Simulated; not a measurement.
# Dy2, PBE: a self-consistent calculation at fixed positions

Program: an electronic-structure code (development build), plane waves with its own PAW datasets. The system is an isolated atom, molecule or cluster in a periodic box.

## Input

Lengths are in Å, energies in eV and positions fractional. Keys for the starting density, mixing and convergence are left out.

```yaml
crystal:
  lattice:
    - [10.242646, 0.0, 0.0]
    - [0.0, 9.725905, 0.0]
    - [0.0, 0.0, 8.964059]
  atoms:
    - { symbol: Dy, position: [0.138062, 0.859609, 0.202593] }
    - { symbol: Dy, position: [0.992209, 0.41119, 0.435697] }
kpoints:
  mp_grid: { grid: [1, 1, 1], shift: [0.0, 0.0, 0.0] }
magnetization:
  spin_polarized: false
scf:
  occupations: { method: fermi_dirac }
  lower_state_search: "off"
hamiltonian:
  pseudopotentials: { kind: paw }
  xc: pbe
basis:
  ecutwfc: 420
```

## Result

- Free energy: -21199.6516 eV per cell, -10599.8258 eV per atom (its zero depends on the PAW datasets)
- Energy extrapolated to zero smearing: -21198.8051 eV per cell
- Valence electrons: 40
- k-points at the start of the run: 1
- Spin: not polarised

Electrons near each atom are the smooth valence density's integral over a sphere (radii in Å: Dy 1.40). The spheres may overlap, only waves up to 11 Å⁻¹ are summed, and the values aren't ionic charges.

| Atom | Electrons |
|---|---|
| Dy 1 | 17.78 |
| Dy 2 | 17.78 |

Long-wave Fourier components of the smooth valence density, as its integral over the cell times exp(-iG·r), in electrons:

| h k l | d, Å | Re | Im |
|---|---|---|---|
| 1 0 0 | 10.243 | 31.1 | -13.5 |
| 0 1 0 | 9.726 | -4.02 | 4.58 |
| 0 0 1 | 8.964 | -11.6 | -25.0 |
| 1 1 0 | 7.053 | 3.19 | -9.93 |
| 1 -1 0 | 7.053 | -18.8 | -8.90 |
| 1 0 1 | 6.746 | -25.4 | -22.6 |
| 1 0 -1 | 6.746 | -0.33 | 13.1 |
| 0 1 1 | 6.591 | 26.4 | 7.75 |
| 0 1 -1 | 6.591 | 7.68 | 17.4 |
| 1 1 1 | 5.543 | 14.1 | -1.76 |
| 1 1 -1 | 5.543 | 21.2 | 19.6 |
| 1 -1 1 | 5.543 | 0.03 | -3.73 |
| 1 -1 -1 | 5.543 | 25.3 | -21.1 |
| 2 0 0 | 5.121 | 13.7 | -14.6 |

This state isn't known to be the ground state.
